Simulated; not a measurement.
# PbGe4O9Cd2Cu2F8, a composed functional: a self-consistent calculation at fixed positions

Program: an electronic-structure code (development build), plane waves with its own PAW datasets. The cell is a stack of two films. It was generated, and needn't be a real material.

## Input

Lengths are in Å, energies in eV and positions fractional. Keys for the starting density, mixing and convergence are left out.

```yaml
crystal:
  lattice:
    - [5.09602, -0.041568, -0.12517]
    - [2.204763, -6.372894, -0.000648]
    - [-0.271781, -0.090728, 10.786416]
  atoms:
    - { symbol: Pb, position: [0.196961, 0.810526, 0.130494] }
    - { symbol: Ge, position: [0.216666, 0.818744, 0.455695] }
    - { symbol: O, position: [0.405094, 0.136482, 0.217627] }
    - { symbol: O, position: [0.989553, 0.522923, 0.213018] }
    - { symbol: Ge, position: [0.816491, 0.540747, 0.351629] }
    - { symbol: Ge, position: [0.627268, 0.088732, 0.358541] }
    - { symbol: O, position: [0.701296, 0.319124, 0.404153] }
    - { symbol: Ge, position: [0.197946, 0.317796, 0.126525] }
    - { symbol: O, position: [0.973925, 0.19608, 0.056501] }
    - { symbol: O, position: [0.409473, 0.436752, 0.05686] }
    - { symbol: O, position: [0.935041, 0.933101, 0.326814] }
    - { symbol: O, position: [0.468739, 0.698643, 0.323237] }
    - { symbol: O, position: [0.030017, 0.631318, 0.468908] }
    - { symbol: O, position: [0.375287, 0.002744, 0.473587] }
    - { symbol: Cd, position: [0.888424, 0.491194, 0.909708] }
    - { symbol: Cd, position: [0.505857, 0.282658, 0.697203] }
    - { symbol: Cu, position: [0.199873, 0.877808, 0.796326] }
    - { symbol: Cu, position: [0.807254, 0.658616, 0.579934] }
    - { symbol: F, position: [0.439738, 0.770936, 0.931289] }
    - { symbol: F, position: [0.121248, 0.393342, 0.553415] }
    - { symbol: F, position: [0.157711, 0.607013, 0.783628] }
    - { symbol: F, position: [0.688686, 0.546343, 0.712887] }
    - { symbol: F, position: [0.473931, 0.941407, 0.602847] }
    - { symbol: F, position: [0.953108, 0.022165, 0.663498] }
    - { symbol: F, position: [0.724185, 0.217156, 0.885032] }
    - { symbol: F, position: [0.252477, 0.175203, 0.825126] }
kpoints:
  mp_grid: { grid: [4, 3, 2], shift: [0.0, 0.0, 0.0] }
magnetization:
  spin_polarized: false
scf:
  occupations: { method: fermi_dirac }
  lower_state_search: "off"
hamiltonian:
  pseudopotentials: { kind: paw }
  xc: { exchange: r2scan, correlation: pbe }
basis:
  ecutwfc: 500
```

## Result

- Free energy: -70504.4796 eV per cell, -2711.7108 eV per atom (its zero depends on the PAW datasets)
- Energy extrapolated to zero smearing: -70504.2727 eV per cell
- Valence electrons: 258
- k-points at the start of the run: 14
- Spin: not polarised

Electrons near each atom are the smooth valence density's integral over a sphere (radii in Å: Pb 1.40, Ge 1.40, O 0.95, Cd 1.40, Cu 1.40, F 0.96). The spheres may overlap, only waves up to 11 Å⁻¹ are summed, and the values aren't ionic charges.

| Atom | Electrons |
|---|---|
| Pb 1 | 11.74 |
| Ge 2 | 14.25 |
| O 3 | 5.97 |
| O 4 | 5.90 |
| Ge 5 | 14.39 |
| Ge 6 | 14.63 |
| O 7 | 5.77 |
| Ge 8 | 15.66 |
| O 9 | 5.66 |
| O 10 | 5.67 |
| O 11 | 5.94 |
| O 12 | 5.83 |
| O 13 | 5.97 |
| O 14 | 5.85 |
| Cd 15 | 18.44 |
| Cd 16 | 18.48 |
| Cu 17 | 18.86 |
| Cu 18 | 19.72 |
| F 19 | 6.75 |
| F 20 | 6.77 |
| F 21 | 6.74 |
| F 22 | 6.77 |
| F 23 | 6.77 |
| F 24 | 6.72 |
| F 25 | 6.70 |
| F 26 | 6.71 |

Long-wave Fourier components of the smooth valence density, as its integral over the cell times exp(-iG·r), in electrons:

| h k l | d, Å | Re | Im |
|---|---|---|---|
| 0 0 1 | 10.775 | -21.0 | 19.0 |
| 0 1 0 | 6.354 | -16.9 | 8.43 |
| 0 1 1 | 5.515 | -12.5 | -26.4 |
| 0 1 -1 | 5.432 | -10.1 | -19.9 |
| 0 0 2 | 5.388 | -10.7 | 12.9 |
| 1 0 0 | 4.797 | 13.2 | -11.0 |
| 1 1 0 | 4.650 | -11.1 | -13.5 |
| 1 0 -1 | 4.471 | 9.78 | -21.7 |
| 1 1 -1 | 4.330 | 6.97 | -23.2 |
| 1 0 1 | 4.300 | 10.5 | -28.5 |
| 1 1 1 | 4.211 | 20.1 | -2.95 |
| 0 1 2 | 4.145 | -23.2 | 17.4 |
| 0 1 -2 | 4.075 | -0.60 | 7.78 |
| 1 0 -2 | 3.680 | 32.9 | 5.50 |

This state isn't known to be the ground state.
